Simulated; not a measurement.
# TbAl2Ge2, r2SCAN +U: a self-consistent calculation at fixed positions

Program: an electronic-structure code (development build), plane waves with its own PAW datasets. The cell is strained, with displaced atoms. It was generated, and needn't be a real material.

## Input

Lengths are in Å, energies in eV and positions fractional. Keys for the starting density, mixing and convergence are left out.

```yaml
crystal:
  lattice:
    - [4.200612, -0.107623, 0.005009]
    - [-2.19351, 3.747718, 0.024565]
    - [0.007872, 0.049128, 6.515685]
  atoms:
    - { symbol: Tb, position: [0.967906, 0.964569, 0.006494] }
    - { symbol: Al, position: [0.380978, 0.732801, 0.644433] }
    - { symbol: Al, position: [0.642859, 0.301333, 0.366255] }
    - { symbol: Ge, position: [0.277191, 0.678687, 0.230413] }
    - { symbol: Ge, position: [0.590106, 0.251721, 0.708571] }
kpoints:
  mp_grid: { grid: [5, 5, 3], shift: [0.0, 0.0, 0.0] }
magnetization:
  spin_polarized: true
scf:
  occupations: { method: fermi_dirac, width: 0.0165 }
hamiltonian:
  pseudopotentials: { kind: paw }
  xc: r2scan
  hubbard: { projectors: atomic, sites: [{ species: Tb, l: f, u_eff: 2.4 }] }
basis:
  ecutwfc: 500
```

## Result

- Free energy: -19643.2888 eV per cell, -3928.6578 eV per atom (its zero depends on the PAW datasets)
- Energy extrapolated to zero smearing: -19643.2883 eV per cell
- Valence electrons: 53
- k-points at the start of the run: 38
- Spin: collinear
- Total spin moment of the cell: about 6.2 μB

Electrons near each atom are the smooth valence density's integral over a sphere (radii in Å: Tb 1.40, Al 1.40, Ge 1.40). The spheres may overlap, only waves up to 11 Å⁻¹ are summed, and the values aren't ionic charges. The spin moments are the program's own, from other spheres that don't overlap.

| Atom | Electrons | Spin moment, μB |
|---|---|---|
| Tb 1 | 16.76 | 6.04 |
| Al 2 | 2.48 | 0.00 |
| Al 3 | 2.31 | -0.01 |
| Ge 4 | 13.34 | -0.02 |
| Ge 5 | 13.58 | -0.01 |

Eigenvalues of the Hubbard occupation matrices (spin up; spin down):

- Tb 1 4f: 1.00 1.00 1.00 1.00 1.00 1.00 1.00; 0.01 0.01 0.01 0.01 0.02 0.03 1.00

Long-wave Fourier components of the smooth valence density, as the integral over the cell of the density times exp(-iG·r), in electrons:

| h k l | d, Å | Re | Im |
|---|---|---|---|
| 0 0 1 | 6.515 | 12.2 | -0.91 |
| 1 -1 0 | 3.730 | -2.53 | -3.30 |
| 0 1 0 | 3.690 | 7.74 | 1.88 |
| 1 0 0 | 3.571 | 0.64 | -2.13 |
| 0 0 2 | 3.258 | -6.88 | -8.60 |
| 1 -1 -1 | 3.244 | -0.40 | 0.28 |
| 0 1 1 | 3.232 | 29.5 | 10.4 |
| 1 -1 1 | 3.230 | 26.3 | 5.22 |
| 0 1 -1 | 3.190 | -6.71 | 2.51 |
| 1 0 1 | 3.144 | -0.14 | -7.36 |
| 1 0 -1 | 3.119 | 28.2 | 6.72 |
| 0 1 2 | 2.460 | 10.9 | 2.11 |
| 1 -1 -2 | 2.460 | 22.6 | -1.89 |
| 1 -1 2 | 2.448 | 17.8 | 4.47 |

This state isn't known to be the ground state. An open f shell has many self-consistent states, and a run often ends in a higher one.
